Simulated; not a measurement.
# IYbSe2O4, PBE: a self-consistent calculation at fixed positions

Program: an electronic-structure code (development build), plane waves with its own PAW datasets. The cell is a known structure type with other elements put in, then strained and with its atoms displaced. It was generated, and needn't be a real material.

## Input

Lengths are in Å, energies in eV and positions fractional. Keys for the starting density, mixing and convergence are left out.

```yaml
crystal:
  lattice:
    - [3.612388, -0.052185, 0.039357]
    - [-0.052185, 3.768686, -0.001505]
    - [0.096975, -0.003708, 8.883739]
  atoms:
    - { symbol: I, position: [0.991853, 0.008514, 0.499829] }
    - { symbol: Yb, position: [0.985876, 0.014676, 0.998796] }
    - { symbol: Se, position: [0.507414, 0.488767, 0.736657] }
    - { symbol: Se, position: [0.532467, 0.501217, 0.254078] }
    - { symbol: O, position: [0.539343, 0.99241, 0.859582] }
    - { symbol: O, position: [0.000659, 0.516748, 0.851654] }
    - { symbol: O, position: [0.48986, 0.013268, 0.118815] }
    - { symbol: O, position: [0.022923, 0.50441, 0.1415] }
kpoints:
  mp_grid: { grid: [5, 5, 2], shift: [0.0, 0.0, 0.5] }
magnetization:
  spin_polarized: false
scf:
  occupations: { method: fermi_dirac }
  lower_state_search: "off"
hamiltonian:
  pseudopotentials: { kind: paw }
  xc: pbe
basis:
  ecutwfc: 420
```

## Result

- Free energy: -34511.6551 eV per cell, -4313.9569 eV per atom (its zero depends on the PAW datasets)
- Energy extrapolated to zero smearing: -34511.5367 eV per cell
- Valence electrons: 97
- k-points at the start of the run: 25
- Spin: not polarised

Electrons near each atom are the smooth valence density's integral over a sphere (radii in Å: I 1.40, Yb 1.40, Se 1.40, O 0.95). The spheres may overlap, only waves up to 11 Å⁻¹ are summed, and the values aren't ionic charges.

| Atom | Electrons |
|---|---|
| I 1 | 15.05 |
| Yb 2 | 22.62 |
| Se 3 | 14.80 |
| Se 4 | 14.80 |
| O 5 | 5.64 |
| O 6 | 5.64 |
| O 7 | 5.67 |
| O 8 | 5.65 |

Long-wave Fourier components of the smooth valence density, as its integral over the cell times exp(-iG·r), in electrons:

| h k l | d, Å | Re | Im |
|---|---|---|---|
| 0 0 1 | 8.882 | 20.3 | 0.80 |
| 0 0 2 | 4.441 | 3.92 | -1.36 |
| 0 1 0 | 3.768 | 6.36 | -2.62 |
| 1 0 0 | 3.611 | 6.30 | 5.31 |
| 0 1 -1 | 3.469 | 8.30 | -1.26 |
| 0 1 1 | 3.468 | 8.61 | -0.19 |
| 1 0 1 | 3.371 | 7.22 | 0.73 |
| 1 0 -1 | 3.320 | 6.92 | 1.13 |
| 0 0 3 | 2.961 | -4.94 | -1.25 |
| 0 1 -2 | 2.873 | 48.8 | -3.11 |
| 0 1 2 | 2.873 | 46.9 | -0.08 |
| 1 0 2 | 2.832 | 42.0 | 0.87 |
| 1 0 -2 | 2.772 | 45.2 | -2.33 |
| 1 -1 0 | 2.644 | 27.2 | 1.23 |

This state isn't known to be the ground state.
